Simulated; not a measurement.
# Sc3Ag3Cd3, PBE with spin-orbit coupling: a self-consistent calculation at fixed positions

Program: an electronic-structure code (development build), plane waves with its own PAW datasets. The cell is a known structure type with other elements put in, then strained and with its atoms displaced. It was generated, and needn't be a real material.

## Input

Lengths are in Å, energies in eV and positions fractional. Keys for the starting density, mixing and convergence are left out.

```yaml
crystal:
  lattice:
    - [3.504396, 5.995033, -0.130739]
    - [-3.554215, 6.023796, 0.013671]
    - [-0.088477, -0.041411, 4.334411]
  atoms:
    - { symbol: Sc, position: [0.559511, 0.453203, 0.466887] }
    - { symbol: Sc, position: [0.438278, 0.992782, 0.477096] }
    - { symbol: Sc, position: [0.976333, 0.582291, 0.50649] }
    - { symbol: Ag, position: [0.248018, 0.717534, 0.969383] }
    - { symbol: Ag, position: [0.709722, 0.016374, 0.977515] }
    - { symbol: Ag, position: [0.007903, 0.236438, 0.014408] }
    - { symbol: Cd, position: [0.669488, 0.662733, 0.987548] }
    - { symbol: Cd, position: [0.339787, 0.355474, 0.982365] }
    - { symbol: Cd, position: [0.996227, 0.009266, 0.527989] }
kpoints:
  mp_grid: { grid: [3, 3, 4], shift: [0.5, 0.5, 0.0] }
magnetization:
  noncollinear: true
  spin_orbit: true
scf:
  occupations: { method: fermi_dirac }
hamiltonian:
  pseudopotentials: { kind: paw_fr }
  xc: pbe
basis:
  ecutwfc: 420
```

## Result

- Free energy: -53957.7247 eV per cell, -5995.3027 eV per atom (its zero depends on the PAW datasets)
- Energy extrapolated to zero smearing: -53957.5887 eV per cell
- Valence electrons: 150
- k-points at the start of the run: 19
- Spin: spinor wavefunctions, with every site's spin moment under 0.01 μB

Electrons near each atom are the smooth valence density's integral over a sphere (radii in Å: Sc 1.40, Ag 1.40, Cd 1.40). The spheres may overlap, only waves up to 11 Å⁻¹ are summed, and the values aren't ionic charges.

| Atom | Electrons |
|---|---|
| Sc 1 | 9.45 |
| Sc 2 | 9.39 |
| Sc 3 | 9.39 |
| Ag 4 | 18.34 |
| Ag 5 | 18.22 |
| Ag 6 | 18.13 |
| Cd 7 | 19.06 |
| Cd 8 | 19.22 |
| Cd 9 | 18.90 |

Long-wave Fourier components of the smooth valence density, as its integral over the cell times exp(-iG·r), in electrons:

| h k l | d, Å | Re | Im |
|---|---|---|---|
| 0 1 0 | 6.107 | 4.73 | 0.42 |
| 1 0 0 | 6.060 | 4.50 | 0.85 |
| 1 1 0 | 6.008 | 9.82 | 2.83 |
| 0 0 1 | 4.331 | 38.2 | 7.14 |
| 1 0 -1 | 3.601 | -14.3 | -3.93 |
| 0 1 1 | 3.576 | -17.2 | 0.57 |
| 1 1 -1 | 3.546 | -4.03 | 2.29 |
| 1 -1 0 | 3.527 | 21.0 | 20.6 |
| 1 2 0 | 3.497 | 14.6 | 9.27 |
| 0 1 -1 | 3.491 | -9.54 | -4.27 |
| 1 1 1 | 3.481 | -13.8 | 8.08 |
| 2 1 0 | 3.470 | 25.7 | -26.7 |
| 1 0 1 | 3.451 | -11.8 | 0.20 |
| 0 2 0 | 3.053 | 7.01 | -11.8 |

This state isn't known to be the ground state.
